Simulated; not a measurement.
# PdCoO2, PBE: a self-consistent calculation at fixed positions

Program: an electronic-structure code (development build), plane waves with its own PAW datasets. The cell is strained, with displaced atoms. It was generated, and needn't be a real material.

## Input

Lengths are in Å, energies in eV and positions fractional. Keys for the starting density, mixing and convergence are left out.

```yaml
crystal:
  lattice:
    - [1.415087, 2.456118, 0.001847]
    - [-1.374199, 2.432512, -0.007846]
    - [0.006676, -1.6368, 5.909182]
  atoms:
    - { symbol: Pd, position: [0.958913, 0.065739, 0.008557] }
    - { symbol: Co, position: [0.557161, 0.497312, 0.48402] }
    - { symbol: O, position: [0.150326, 0.130621, 0.33913] }
    - { symbol: O, position: [0.871956, 0.812413, 0.675032] }
kpoints:
  mp_grid: { grid: [7, 7, 3], shift: [0.5, 0.0, 0.5] }
magnetization:
  spin_polarized: false
scf:
  occupations: { method: fermi_dirac, width: 0.0245 }
  lower_state_search: "off"
hamiltonian:
  pseudopotentials: { kind: paw }
  xc: pbe
basis:
  ecutwfc: 420
```

## Result

- Free energy: -13230.9189 eV per cell, -3307.7297 eV per atom (its zero depends on the PAW datasets)
- Energy extrapolated to zero smearing: -13230.9176 eV per cell
- Valence electrons: 47
- k-points at the start of the run: 74
- Spin: not polarised

Electrons near each atom are the smooth valence density's integral over a sphere (radii in Å: Pd 1.40, Co 1.39, O 0.95). The spheres may overlap, only waves up to 11 Å⁻¹ are summed, and the values aren't ionic charges.

| Atom | Electrons |
|---|---|
| Pd 1 | 17.49 |
| Co 2 | 18.54 |
| O 3 | 5.84 |
| O 4 | 5.77 |

Long-wave Fourier components of the smooth valence density, as its integral over the cell times exp(-iG·r), in electrons:

| h k l | d, Å | Re | Im |
|---|---|---|---|
| 0 0 1 | 5.907 | -4.96 | -2.13 |
| 0 0 2 | 2.954 | 19.2 | 1.59 |
| 1 1 -1 | 2.422 | 6.61 | 4.92 |
| 1 0 0 | 2.419 | 3.49 | 5.94 |
| 0 1 0 | 2.381 | 1.42 | -3.20 |
| 1 1 0 | 2.354 | 17.1 | -5.27 |
| 1 0 -1 | 2.350 | 20.9 | -2.08 |
| 0 1 -1 | 2.325 | 22.4 | -3.31 |
| 1 1 -2 | 2.142 | 12.5 | -6.49 |
| 1 0 1 | 2.142 | 11.4 | -0.23 |
| 0 1 1 | 2.107 | 10.7 | -3.28 |
| 1 1 1 | 2.010 | -6.09 | 0.46 |
| 1 0 -2 | 2.005 | -7.14 | 7.68 |
| 0 1 -2 | 1.997 | -8.09 | -2.03 |

This state isn't known to be the ground state.
